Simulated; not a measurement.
# Ca4I2P2, PBE: a self-consistent calculation at fixed positions

Program: an electronic-structure code (development build), plane waves with its own PAW datasets. The cell is strained, with displaced atoms. It was generated, and needn't be a real material.

## Input

Lengths are in Å, energies in eV and positions fractional. Keys for the starting density, mixing and convergence are left out.

```yaml
crystal:
  lattice:
    - [6.485406, 3.606952, -0.150429]
    - [-2.073613, 3.454204, 0.051562]
    - [-2.291032, 1.128052, 7.377589]
  atoms:
    - { symbol: Ca, position: [0.137371, 0.585145, 0.702183] }
    - { symbol: Ca, position: [0.587796, 0.203635, 0.665938] }
    - { symbol: Ca, position: [0.367613, 0.842655, 0.332086] }
    - { symbol: Ca, position: [0.897242, 0.350677, 0.317264] }
    - { symbol: I, position: [0.953871, 0.960821, 0.028687] }
    - { symbol: I, position: [0.524961, 0.43428, 0.011712] }
    - { symbol: P, position: [0.242418, 0.194802, 0.504213] }
    - { symbol: P, position: [0.764695, 0.816815, 0.461091] }
kpoints:
  mp_grid: { grid: [3, 5, 3], shift: [0.5, 0.5, 0.5] }
magnetization:
  spin_polarized: false
scf:
  occupations: { method: fermi_dirac }
  lower_state_search: "off"
hamiltonian:
  pseudopotentials: { kind: paw }
  xc: pbe
basis:
  ecutwfc: 420
```

## Result

- Free energy: -23813.8908 eV per cell, -2976.7364 eV per atom (its zero depends on the PAW datasets)
- Energy extrapolated to zero smearing: -23813.8905 eV per cell
- Valence electrons: 84
- k-points at the start of the run: 23
- Spin: not polarised

Electrons near each atom are the smooth valence density's integral over a sphere (radii in Å: Ca 1.40, I 1.40, P 1.39). The spheres may overlap, only waves up to 11 Å⁻¹ are summed, and the values aren't ionic charges.

| Atom | Electrons |
|---|---|
| Ca 1 | 8.48 |
| Ca 2 | 8.50 |
| Ca 3 | 8.57 |
| Ca 4 | 8.76 |
| I 5 | 15.18 |
| I 6 | 15.16 |
| P 7 | 4.78 |
| P 8 | 4.60 |

Long-wave Fourier components of the smooth valence density, as the integral over the cell of the density times exp(-iG·r), in electrons:

| h k l | d, Å | Re | Im |
|---|---|---|---|
| 0 0 1 | 7.321 | 6.76 | -4.59 |
| 1 0 0 | 7.262 | -0.48 | 3.63 |
| 1 0 -1 | 5.780 | -2.71 | 10.8 |
| 1 0 1 | 4.697 | 3.93 | 3.16 |
| 0 1 1 | 3.906 | 1.98 | -5.10 |
| 0 1 0 | 3.858 | -1.28 | -4.87 |
| 0 0 2 | 3.660 | 11.8 | -3.65 |
| 2 0 0 | 3.631 | 18.8 | 3.68 |
| 1 0 -2 | 3.576 | -3.98 | 6.40 |
| 1 -1 -1 | 3.563 | 21.9 | -3.39 |
| 2 0 -1 | 3.555 | 1.10 | 3.11 |
| 1 1 0 | 3.446 | 18.3 | 8.75 |
| 1 -1 0 | 3.369 | 2.67 | -4.87 |
| 1 1 1 | 3.328 | 2.82 | 5.75 |

This state isn't known to be the ground state.
